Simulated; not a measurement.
# Li4H4Pd, r2SCAN: a self-consistent calculation at fixed positions

Program: an electronic-structure code (development build), plane waves with its own PAW datasets. The cell is a known structure type with other elements put in, then strained and with its atoms displaced. It was generated, and needn't be a real material.

## Input

Lengths are in Å, energies in eV and positions fractional. Keys for the starting density, mixing and convergence are left out.

```yaml
crystal:
  lattice:
    - [-0.095803, -0.18734, 4.143218]
    - [3.024248, -3.228463, 2.142137]
    - [3.260839, 3.369252, -2.289766]
  atoms:
    - { symbol: Li, position: [0.193776, 0.152948, 0.586314] }
    - { symbol: Li, position: [0.358239, 0.401053, 0.160072] }
    - { symbol: Li, position: [0.807843, 0.778798, 0.385467] }
    - { symbol: Li, position: [0.647954, 0.606466, 0.858102] }
    - { symbol: H, position: [0.253181, 0.85463, 0.347138] }
    - { symbol: H, position: [0.087117, 0.591506, 0.778798] }
    - { symbol: H, position: [0.690959, 0.25082, 0.590827] }
    - { symbol: H, position: [0.935314, 0.349125, 0.209116] }
    - { symbol: Pd, position: [0.052632, 0.990064, 0.026552] }
kpoints:
  mp_grid: { grid: [5, 4, 4], shift: [0.0, 0.5, 0.5] }
magnetization:
  spin_polarized: false
scf:
  occupations: { method: gaussian, width: 0.0912 }
  lower_state_search: "off"
hamiltonian:
  pseudopotentials: { kind: paw }
  xc: r2scan
basis:
  ecutwfc: 500
```

## Result

- Free energy: -7872.5868 eV per cell, -874.7319 eV per atom (its zero depends on the PAW datasets)
- Energy extrapolated to zero smearing: -7872.5826 eV per cell
- Valence electrons: 34
- k-points at the start of the run: 40
- Spin: not polarised

Electrons near each atom are the smooth valence density's integral over a sphere (radii in Å: Li 1.40, H 0.66, Pd 1.40). The spheres may overlap, only waves up to 11 Å⁻¹ are summed, and the values aren't ionic charges.

| Atom | Electrons |
|---|---|
| Li 1 | 2.94 |
| Li 2 | 2.86 |
| Li 3 | 2.81 |
| Li 4 | 2.85 |
| H 5 | 0.73 |
| H 6 | 0.64 |
| H 7 | 0.62 |
| H 8 | 0.68 |
| Pd 9 | 17.47 |

Long-wave Fourier components of the smooth valence density, as its integral over the cell times exp(-iG·r), in electrons:

| h k l | d, Å | Re | Im |
|---|---|---|---|
| 0 0 1 | 4.572 | 12.7 | -3.19 |
| 0 1 0 | 4.387 | 11.9 | 0.92 |
| 1 1 -1 | 3.616 | 11.5 | -1.04 |
| 1 0 -1 | 3.520 | 11.6 | -1.80 |
| 1 1 0 | 3.381 | 10.3 | -4.26 |
| 1 0 0 | 3.335 | 11.9 | -4.19 |
| 0 1 -1 | 3.193 | 8.32 | 3.27 |
| 0 1 1 | 3.138 | 8.69 | -1.06 |
| 1 1 -2 | 2.490 | 8.43 | 0.81 |
| 1 0 -2 | 2.446 | 13.6 | 0.20 |
| 1 2 -1 | 2.382 | 13.5 | 1.15 |
| 1 -1 -1 | 2.301 | 7.62 | -0.69 |
| 1 2 0 | 2.301 | 8.22 | -3.71 |
| 0 0 2 | 2.286 | 7.40 | -2.75 |

This state isn't known to be the ground state.
